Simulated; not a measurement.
# Zr4Te4Si4B, a composed functional: a self-consistent calculation at fixed positions

Program: an electronic-structure code (development build), plane waves with its own PAW datasets. The cell is a crystal's, with a point defect. It was generated, and needn't be a real material.

## Input

Lengths are in Å, energies in eV and positions fractional. Keys for the starting density, mixing and convergence are left out.

```yaml
crystal:
  lattice:
    - [7.844469, 0.052226, -0.048373]
    - [0.026113, 3.771054, -0.01179]
    - [3.860038, -0.004205, 9.621936]
  atoms:
    - { symbol: Zr, position: [0.267785, 0.257507, 0.734412] }
    - { symbol: Zr, position: [0.767195, 0.239425, 0.713143] }
    - { symbol: Zr, position: [0.221903, 0.728158, 0.273986] }
    - { symbol: Zr, position: [0.735179, 0.728034, 0.282727] }
    - { symbol: Te, position: [0.081144, 0.179475, 0.125385] }
    - { symbol: Te, position: [0.570438, 0.243142, 0.128478] }
    - { symbol: Te, position: [0.464362, 0.780832, 0.859835] }
    - { symbol: Te, position: [0.938417, 0.707163, 0.854133] }
    - { symbol: Si, position: [0.125434, 0.247586, 0.494949] }
    - { symbol: Si, position: [0.628325, 0.243196, 0.515039] }
    - { symbol: Si, position: [0.342115, 0.753348, 0.515488] }
    - { symbol: Si, position: [0.866369, 0.660621, 0.490888] }
    - { symbol: B, position: [0.976366, 0.253423, 0.371058] }
kpoints:
  mp_grid: { grid: [3, 5, 2], shift: [0.0, 0.0, 0.0] }
magnetization:
  spin_polarized: false
scf:
  occupations: { method: fermi_dirac }
  lower_state_search: "off"
hamiltonian:
  pseudopotentials: { kind: paw }
  xc: { exchange: b88, correlation: pbe }
basis:
  ecutwfc: 420
```

## Result

- Free energy: -47513.8632 eV per cell, -3654.9126 eV per atom (its zero depends on the PAW datasets)
- Energy extrapolated to zero smearing: -47513.7564 eV per cell
- Valence electrons: 131
- k-points at the start of the run: 16
- Spin: not polarised

Electrons near each atom are the smooth valence density's integral over a sphere (radii in Å: Zr 1.40, Te 1.40, Si 1.40, B 1.15). The spheres may overlap, only waves up to 11 Å⁻¹ are summed, and the values aren't ionic charges.

| Atom | Electrons |
|---|---|
| Zr 1 | 9.94 |
| Zr 2 | 10.07 |
| Zr 3 | 10.05 |
| Zr 4 | 9.91 |
| Te 5 | 14.21 |
| Te 6 | 14.12 |
| Te 7 | 14.20 |
| Te 8 | 14.18 |
| Si 9 | 3.55 |
| Si 10 | 3.37 |
| Si 11 | 3.23 |
| Si 12 | 3.79 |
| B 13 | 2.92 |

Long-wave Fourier components of the smooth valence density, as its integral over the cell times exp(-iG·r), in electrons:

| h k l | d, Å | Re | Im |
|---|---|---|---|
| 0 0 1 | 9.645 | 16.1 | 0.41 |
| 1 0 0 | 7.298 | 2.61 | 1.68 |
| 1 0 1 | 7.234 | -5.16 | -4.41 |
| 1 0 -1 | 5.004 | -1.32 | 1.38 |
| 1 0 2 | 4.942 | -2.43 | 2.53 |
| 0 0 2 | 4.823 | -29.6 | 1.54 |
| 2 0 1 | 3.922 | -4.70 | -1.64 |
| 0 1 0 | 3.771 | 1.62 | -1.66 |
| 2 0 0 | 3.649 | 3.29 | -5.73 |
| 2 0 2 | 3.617 | -7.39 | 4.20 |
| 0 1 -1 | 3.519 | 9.00 | 2.23 |
| 0 1 1 | 3.505 | -0.66 | -2.14 |
| 1 0 -2 | 3.479 | 0.98 | -1.82 |
| 1 0 3 | 3.445 | 0.51 | -0.17 |

This state isn't known to be the ground state.
